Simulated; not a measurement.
# Cu4Si4Gd2, LDA: a self-consistent calculation at fixed positions

Program: an electronic-structure code (development build), plane waves with its own PAW datasets. The cell is strained, with displaced atoms. It was generated, and needn't be a real material.

## Input

Lengths are in Å, energies in eV and positions fractional. Keys for the starting density, mixing and convergence are left out.

```yaml
crystal:
  lattice:
    - [-0.008438, 7.937954, 0.032612]
    - [3.972778, -0.004219, 0.011606]
    - [1.969494, 1.961606, -5.047749]
  atoms:
    - { symbol: Cu, position: [0.383419, 0.239659, 0.497329] }
    - { symbol: Cu, position: [0.901414, 0.227582, 0.492334] }
    - { symbol: Cu, position: [0.124114, 0.718149, 0.479524] }
    - { symbol: Cu, position: [0.621775, 0.73166, 0.517203] }
    - { symbol: Si, position: [0.181322, 0.326747, 0.270069] }
    - { symbol: Si, position: [0.661775, 0.379257, 0.264622] }
    - { symbol: Si, position: [0.303586, 0.632114, 0.764546] }
    - { symbol: Si, position: [0.835629, 0.683784, 0.710706] }
    - { symbol: Gd, position: [0.989603, 0.96189, 0.023026] }
    - { symbol: Gd, position: [0.456105, 0.004591, 0.01845] }
kpoints:
  mp_grid: { grid: [3, 5, 4], shift: [0.5, 0.5, 0.0] }
magnetization:
  spin_polarized: false
scf:
  occupations: { method: fermi_dirac }
  lower_state_search: "off"
hamiltonian:
  pseudopotentials: { kind: paw }
  xc: lda
basis:
  ecutwfc: 420
```

## Result

- Free energy: -46902.2467 eV per cell, -4690.2247 eV per atom (its zero depends on the PAW datasets)
- Energy extrapolated to zero smearing: -46901.3937 eV per cell
- Valence electrons: 128
- k-points at the start of the run: 31
- Spin: not polarised

Electrons near each atom are the smooth valence density's integral over a sphere (radii in Å: Cu 1.40, Si 1.40, Gd 1.40). The spheres may overlap, only waves up to 11 Å⁻¹ are summed, and the values aren't ionic charges.

| Atom | Electrons |
|---|---|
| Cu 1 | 19.04 |
| Cu 2 | 19.17 |
| Cu 3 | 19.16 |
| Cu 4 | 18.87 |
| Si 5 | 3.97 |
| Si 6 | 3.58 |
| Si 7 | 3.55 |
| Si 8 | 3.81 |
| Gd 9 | 15.88 |
| Gd 10 | 15.96 |

Long-wave Fourier components of the smooth valence density, as its integral over the cell times exp(-iG·r), in electrons:

| h k l | d, Å | Re | Im |
|---|---|---|---|
| 1 0 0 | 7.411 | 1.90 | -5.62 |
| 1 0 1 | 5.121 | -3.70 | -5.16 |
| 0 0 1 | 5.061 | -40.5 | -5.32 |
| 0 1 0 | 3.705 | 18.6 | 2.49 |
| 2 0 0 | 3.705 | 26.3 | 6.92 |
| 0 1 1 | 3.691 | 20.1 | 0.15 |
| 2 0 1 | 3.685 | 11.3 | 5.36 |
| 1 0 -1 | 3.619 | 1.75 | 1.54 |
| 1 -1 0 | 3.503 | 2.78 | -3.01 |
| 1 1 1 | 3.491 | 3.35 | -2.25 |
| 1 1 0 | 3.153 | -1.57 | 1.24 |
| 1 -1 -1 | 3.144 | 1.12 | -9.78 |
| 2 -1 0 | 2.811 | -32.9 | 17.3 |
| 2 1 1 | 2.805 | -33.4 | 3.09 |

This state isn't known to be the ground state.
